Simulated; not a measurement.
# O4Zr2, a composed functional: a self-consistent calculation at fixed positions

Program: an electronic-structure code (development build), plane waves with its own PAW datasets. The cell is strained, with displaced atoms. It was generated, and needn't be a real material.

## Input

Lengths are in Å, energies in eV and positions fractional. Keys for the starting density, mixing and convergence are left out.

```yaml
crystal:
  lattice:
    - [3.51458612, -0.00982476, -0.015705]
    - [-0.00982476, 3.53468287, -0.01836617]
    - [-0.02265837, -0.02649778, 5.03594177]
  atoms:
    - { symbol: O, position: [0.00101732, 0.49877909, 0.0481806] }
    - { symbol: O, position: [0.00143203, 0.49584101, 0.54964412] }
    - { symbol: O, position: [0.50172405, 0.00112214, 0.45140909] }
    - { symbol: O, position: [0.49985554, 0.00320002, 0.95045498] }
    - { symbol: Zr, position: [0.99962116, 0.00222643, 0.99687666] }
    - { symbol: Zr, position: [0.50211792, 0.50136265, 0.4992324] }
kpoints:
  mp_grid: { grid: [3, 3, 2], shift: [0, 0, 0] }
magnetization:
  spin_polarized: false
scf:
  occupations: { method: fermi_dirac }
hamiltonian:
  pseudopotentials: { kind: paw }
  xc:
    exchange: pbe
    correlation: pbe
    exx: { coeff: 0.258, omega: 0.249 }
basis:
  ecutwfc: 420
```

## Result

The hybrid ran on the mesh above. Its free energy and density were then corrected to a 5×5×4 mesh, by adding the change that a PBE run showed between the two meshes.

- Free energy: -10640.4255 eV per cell, -1773.4042 eV per atom (its zero depends on the PAW datasets)
- Valence electrons: 48
- k-points at the start of the run: 10
- Spin: not polarised

Electrons near each atom are the smooth valence density's integral over a sphere (radii in Å: O 0.95, Zr 1.40). The spheres may overlap, only waves up to 11 Å⁻¹ are summed, and the values aren't ionic charges.

| Atom | Electrons |
|---|---|
| O 1 | 6.12 |
| O 2 | 6.14 |
| O 3 | 6.12 |
| O 4 | 6.14 |
| Zr 5 | 12.32 |
| Zr 6 | 12.32 |

Long-wave Fourier components of the smooth valence density, as its integral over the cell times exp(-iG·r), in electrons:

| h k l | d, Å | Re | Im |
|---|---|---|---|
| 0 0 1 | 5.036 | 0.00 | 0.21 |
| 0 1 0 | 3.534 | 0.00 | -0.34 |
| 1 0 0 | 3.514 | 0.00 | 0.08 |
| 0 1 -1 | 2.907 | 11.4 | -0.24 |
| 1 0 -1 | 2.894 | 11.4 | -0.26 |
| 0 1 1 | 2.879 | 11.4 | 0.02 |
| 1 0 1 | 2.870 | 11.3 | 0.05 |
| 0 0 2 | 2.518 | 23.2 | 0.26 |
| 1 -1 0 | 2.499 | -6.80 | 0.18 |
| 1 1 0 | 2.485 | -6.79 | -0.08 |
| 1 1 -1 | 2.241 | -0.02 | 0.10 |
| 1 -1 1 | 2.240 | 0.00 | -0.07 |
| 1 -1 -1 | 2.238 | -0.01 | -0.08 |
| 1 1 1 | 2.216 | 0.01 | 0.10 |

This state isn't known to be the ground state.
